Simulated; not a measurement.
# Hf2B2Te2, PBE: a self-consistent calculation at fixed positions

Program: an electronic-structure code (development build), plane waves with its own PAW datasets. The cell is a known structure type with other elements put in, at an estimated volume. It was generated, and needn't be a real material.

## Input

Lengths are in Å, energies in eV and positions fractional. Keys for the starting density, mixing and convergence are left out.

```yaml
crystal:
  lattice:
    - [3.457975, 0.0, 0.0]
    - [0.0, 3.457975, 0.0]
    - [0.0, 0.0, 9.167873]
  atoms:
    - { symbol: Hf, position: [0.0, 0.5, 0.217] }
    - { symbol: Hf, position: [0.5, 0.0, 0.783] }
    - { symbol: B, position: [0.0, 0.0, 0.0] }
    - { symbol: B, position: [0.5, 0.5, 0.0] }
    - { symbol: Te, position: [0.0, 0.5, 0.645] }
    - { symbol: Te, position: [0.5, 0.0, 0.355] }
kpoints:
  mp_grid: { grid: [5, 5, 2], shift: [0.0, 0.0, 0.5] }
magnetization:
  spin_polarized: false
scf:
  occupations: { method: fermi_dirac }
  lower_state_search: "off"
hamiltonian:
  pseudopotentials: { kind: paw }
  xc: pbe
basis:
  ecutwfc: 420
```

## Result

- Free energy: -45713.6909 eV per cell, -7618.9485 eV per atom (its zero depends on the PAW datasets)
- Energy extrapolated to zero smearing: -45713.6381 eV per cell
- Valence electrons: 90
- k-points at the start of the run: 6
- Spin: not polarised

Electrons near each atom are the smooth valence density's integral over a sphere (radii in Å: Hf 1.40, B 1.15, Te 1.40). The spheres may overlap, only waves up to 11 Å⁻¹ are summed, and the values aren't ionic charges.

| Atom | Electrons |
|---|---|
| Hf 1 | 24.15 |
| Hf 2 | 24.15 |
| B 3 | 2.37 |
| B 4 | 2.37 |
| Te 5 | 14.44 |
| Te 6 | 14.44 |

Long-wave Fourier components of the smooth valence density, as its integral over the cell times exp(-iG·r), in electrons:

| h k l | d, Å | Re | Im |
|---|---|---|---|
| 0 0 1 | 9.168 | -2.59 | 0.00 |
| 0 0 2 | 4.584 | -41.2 | 0.00 |
| 0 1 1 | 3.236 | 0.00 | 19.7 |
| 0 1 -1 | 3.236 | 0.00 | -19.7 |
| 1 0 1 | 3.236 | 0.00 | -19.7 |
| 1 0 -1 | 3.236 | 0.00 | 19.7 |
| 0 0 3 | 3.056 | -0.47 | 0.00 |
| 0 1 2 | 2.761 | 0.00 | 30.1 |
| 0 1 -2 | 2.761 | 0.00 | -30.1 |
| 1 0 2 | 2.761 | 0.00 | -30.1 |
| 1 0 -2 | 2.761 | 0.00 | 30.1 |
| 1 1 0 | 2.445 | -43.2 | 0.00 |
| 1 -1 0 | 2.445 | -43.2 | 0.00 |
| 1 1 1 | 2.363 | 4.65 | 0.00 |

This state isn't known to be the ground state.
